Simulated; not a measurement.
# Ir4Zr4Ge4, PBE with spin-orbit coupling: a self-consistent calculation at fixed positions

Program: an electronic-structure code (development build), plane waves with its own PAW datasets. The cell is a known structure type with other elements put in, at an estimated volume. It was generated, and needn't be a real material.

## Input

Lengths are in Å, energies in eV and positions fractional. Keys for the starting density, mixing and convergence are left out.

```yaml
crystal:
  lattice:
    - [6.6397, 0.0, 0.0]
    - [0.0, 3.964215, 0.0]
    - [0.0, 0.0, 7.643618]
  atoms:
    - { symbol: Ir, position: [0.14473, 0.25, 0.06331] }
    - { symbol: Ir, position: [0.35527, 0.75, 0.56331] }
    - { symbol: Ir, position: [0.64473, 0.25, 0.43669] }
    - { symbol: Ir, position: [0.85527, 0.75, 0.93669] }
    - { symbol: Zr, position: [0.02709, 0.25, 0.68275] }
    - { symbol: Zr, position: [0.47291, 0.75, 0.18275] }
    - { symbol: Zr, position: [0.52709, 0.25, 0.81725] }
    - { symbol: Zr, position: [0.97291, 0.75, 0.31725] }
    - { symbol: Ge, position: [0.25502, 0.25, 0.3786] }
    - { symbol: Ge, position: [0.24498, 0.75, 0.8786] }
    - { symbol: Ge, position: [0.75502, 0.25, 0.1214] }
    - { symbol: Ge, position: [0.74498, 0.75, 0.6214] }
kpoints:
  mp_grid: { grid: [3, 5, 3], shift: [0.5, 0.0, 0.0] }
magnetization:
  noncollinear: true
  spin_orbit: true
scf:
  occupations: { method: gaussian, width: 0.0587 }
hamiltonian:
  pseudopotentials: { kind: paw_fr }
  xc: pbe
basis:
  ecutwfc: 420
```

## Result

- Free energy: -81798.1324 eV per cell, -6816.5110 eV per atom (its zero depends on the PAW datasets)
- Energy extrapolated to zero smearing: -81798.1228 eV per cell
- Valence electrons: 172
- k-points at the start of the run: 12
- Spin: spinor wavefunctions, with every site's spin moment under 0.01 μB

Electrons near each atom are the smooth valence density's integral over a sphere (radii in Å: Ir 1.40, Zr 1.40, Ge 1.40). The spheres may overlap, only waves up to 11 Å⁻¹ are summed, and the values aren't ionic charges.

| Atom | Electrons |
|---|---|
| Ir 1 | 16.15 |
| Ir 2 | 16.15 |
| Ir 3 | 16.15 |
| Ir 4 | 16.15 |
| Zr 5 | 10.05 |
| Zr 6 | 10.05 |
| Zr 7 | 10.05 |
| Zr 8 | 10.05 |
| Ge 9 | 13.52 |
| Ge 10 | 13.52 |
| Ge 11 | 13.52 |
| Ge 12 | 13.52 |

Long-wave Fourier components of the smooth valence density, as its integral over the cell times exp(-iG·r), in electrons:

| h k l | d, Å | Re | Im |
|---|---|---|---|
| 1 0 1 | 5.013 | 17.9 | 0.00 |
| 1 0 -1 | 5.013 | 17.9 | 0.00 |
| 0 0 2 | 3.822 | 15.9 | 0.00 |
| 0 1 1 | 3.519 | -21.3 | 0.00 |
| 0 1 -1 | 3.519 | 21.3 | 0.00 |
| 2 0 0 | 3.320 | -26.8 | 0.00 |
| 1 0 2 | 3.312 | 12.8 | 0.00 |
| 1 0 -2 | 3.312 | -12.8 | 0.00 |
| 1 1 1 | 3.109 | 0.26 | 0.00 |
| 1 1 -1 | 3.109 | 0.26 | 0.00 |
| 1 -1 1 | 3.109 | -0.26 | 0.00 |
| 1 -1 -1 | 3.109 | -0.26 | 0.00 |
| 2 0 1 | 3.045 | -6.20 | 0.00 |
| 2 0 -1 | 3.045 | 6.20 | 0.00 |

This state isn't known to be the ground state.
